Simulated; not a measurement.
# S6Bi4In2, PBE: a self-consistent calculation at fixed positions

Program: an electronic-structure code (development build), plane waves with its own PAW datasets. The cell is a slab in vacuum. It was generated, and needn't be a real material.

## Input

Lengths are in Å, energies in eV and positions fractional. Keys for the starting density, mixing and convergence are left out.

```yaml
crystal:
  lattice:
    - [7.665699, 0.0, 0.0]
    - [0.291864, -11.959554, 0.0]
    - [0.0, 0.0, 11.630095]
  atoms:
    - { symbol: S, position: [0.001889, 0.14241, 0.161492] }
    - { symbol: S, position: [0.021116, 0.810371, 0.113143] }
    - { symbol: Bi, position: [0.764675, 0.959583, 0.309269] }
    - { symbol: Bi, position: [0.267644, 0.937137, 0.305563] }
    - { symbol: Bi, position: [0.803222, 0.628042, 0.254501] }
    - { symbol: Bi, position: [0.208243, 0.323602, 0.027108] }
    - { symbol: In, position: [0.72673, 0.262511, 0.194978] }
    - { symbol: In, position: [0.291209, 0.683029, 0.089074] }
    - { symbol: S, position: [0.479488, 0.147185, 0.167378] }
    - { symbol: S, position: [0.537112, 0.803168, 0.11355] }
    - { symbol: S, position: [0.715818, 0.422016, 0.044133] }
    - { symbol: S, position: [0.303834, 0.528735, 0.234448] }
kpoints:
  mp_grid: { grid: [3, 2, 1], shift: [0.5, 0.5, 0.0] }
magnetization:
  spin_polarized: false
scf:
  occupations: { method: fermi_dirac }
  lower_state_search: "off"
hamiltonian:
  pseudopotentials: { kind: paw }
  xc: pbe
basis:
  ecutwfc: 420
```

## Result

- Free energy: -66186.7501 eV per cell, -5515.5625 eV per atom (its zero depends on the PAW datasets)
- Energy extrapolated to zero smearing: -66186.5473 eV per cell
- Valence electrons: 122
- k-points at the start of the run: 3
- Spin: not polarised

Electrons near each atom are the smooth valence density's integral over a sphere (radii in Å: S 1.32, Bi 1.40, In 1.40). The spheres may overlap, only waves up to 11 Å⁻¹ are summed, and the values aren't ionic charges.

| Atom | Electrons |
|---|---|
| S 1 | 5.03 |
| S 2 | 5.01 |
| Bi 3 | 12.56 |
| Bi 4 | 12.50 |
| Bi 5 | 12.47 |
| Bi 6 | 12.48 |
| In 7 | 11.40 |
| In 8 | 11.43 |
| S 9 | 5.09 |
| S 10 | 5.07 |
| S 11 | 4.99 |
| S 12 | 5.03 |

Long-wave Fourier components of the smooth valence density, as its integral over the cell times exp(-iG·r), in electrons:

| h k l | d, Å | Re | Im |
|---|---|---|---|
| 0 1 0 | 11.960 | 5.07 | 5.57 |
| 0 0 1 | 11.630 | 39.0 | -86.0 |
| 0 1 1 | 8.338 | -8.02 | -20.7 |
| 0 1 -1 | 8.338 | -27.7 | 2.53 |
| 1 0 0 | 7.663 | 0.01 | 0.12 |
| 1 1 0 | 6.525 | 4.98 | 0.59 |
| 1 0 1 | 6.399 | 9.67 | -12.7 |
| 1 0 -1 | 6.399 | -11.2 | -13.9 |
| 1 -1 0 | 6.382 | -5.26 | 2.36 |
| 0 2 0 | 5.980 | -8.94 | 5.13 |
| 0 0 2 | 5.815 | -26.5 | -25.9 |
| 1 1 1 | 5.691 | 4.27 | -6.36 |
| 1 1 -1 | 5.691 | 3.54 | 7.09 |
| 1 -1 1 | 5.595 | -5.79 | 15.7 |

This state isn't known to be the ground state.
